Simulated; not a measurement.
# F4Al2Li2, HSE06: a self-consistent calculation at fixed positions

Program: an electronic-structure code (development build), plane waves with its own PAW datasets. The cell is a known structure type with other elements put in, at an estimated volume. It was generated, and needn't be a real material.

## Input

Lengths are in Å, energies in eV and positions fractional. Keys for the starting density, mixing and convergence are left out.

```yaml
crystal:
  lattice:
    - [0.0, 5.115076, 0.0]
    - [5.115076, 0.0, 0.0]
    - [2.557538, 2.557538, -4.707187]
  atoms:
    - { symbol: F, position: [0.375, 0.35577, 0.75] }
    - { symbol: F, position: [0.64423, 0.125, 0.25] }
    - { symbol: F, position: [0.875, 0.89423, 0.75] }
    - { symbol: F, position: [0.10577, 0.625, 0.25] }
    - { symbol: Al, position: [0.0, 0.0, 0.0] }
    - { symbol: Al, position: [0.75, 0.25, 0.5] }
    - { symbol: Li, position: [0.5, 0.5, 0.0] }
    - { symbol: Li, position: [0.25, 0.75, 0.5] }
kpoints:
  mp_grid: { grid: [2, 2, 2], shift: [0, 0, 0] }
magnetization:
  spin_polarized: false
scf:
  occupations: { method: gaussian, width: 0.0379 }
hamiltonian:
  pseudopotentials: { kind: paw }
  xc: hse06
basis:
  ecutwfc: 420
```

## Result

The hybrid ran on the mesh above. Its free energy and density were then corrected to a 4×4×4 mesh, by adding the change that a PBE run showed between the two meshes.

- Free energy: -4720.6159 eV per cell, -590.0770 eV per atom (its zero depends on the PAW datasets)
- Valence electrons: 40
- k-points at the start of the run: 4
- Spin: not polarised

Electrons near each atom are the smooth valence density's integral over a sphere (radii in Å: F 0.96, Al 1.40, Li 1.40). The spheres may overlap, only waves up to 11 Å⁻¹ are summed, and the values aren't ionic charges.

| Atom | Electrons |
|---|---|
| F 1 | 6.74 |
| F 2 | 6.74 |
| F 3 | 6.74 |
| F 4 | 6.74 |
| Al 5 | 1.97 |
| Al 6 | 1.97 |
| Li 7 | 2.54 |
| Li 8 | 2.54 |

Long-wave Fourier components of the smooth valence density, as its integral over the cell times exp(-iG·r), in electrons:

| h k l | d, Å | Re | Im |
|---|---|---|---|
| 0 1 0 | 4.495 | 0.21 | -0.21 |
| 0 1 1 | 4.495 | 0.21 | 0.21 |
| 1 0 0 | 4.495 | 0.21 | 0.21 |
| 1 0 1 | 4.495 | 0.21 | -0.21 |
| 1 1 0 | 2.868 | 4.20 | 21.3 |
| 1 1 2 | 2.868 | 4.20 | -21.3 |
| 1 -1 1 | 2.868 | 4.20 | 21.3 |
| 1 -1 -1 | 2.868 | 4.20 | -21.3 |
| 0 1 2 | 2.675 | -2.40 | 2.40 |
| 0 1 -1 | 2.675 | -2.40 | -2.40 |
| 1 0 2 | 2.675 | -2.40 | -2.40 |
| 1 0 -1 | 2.675 | -2.40 | 2.40 |
| 0 2 1 | 2.558 | -16.0 | 0.00 |
| 2 0 1 | 2.558 | -16.0 | 0.00 |

This state isn't known to be the ground state.
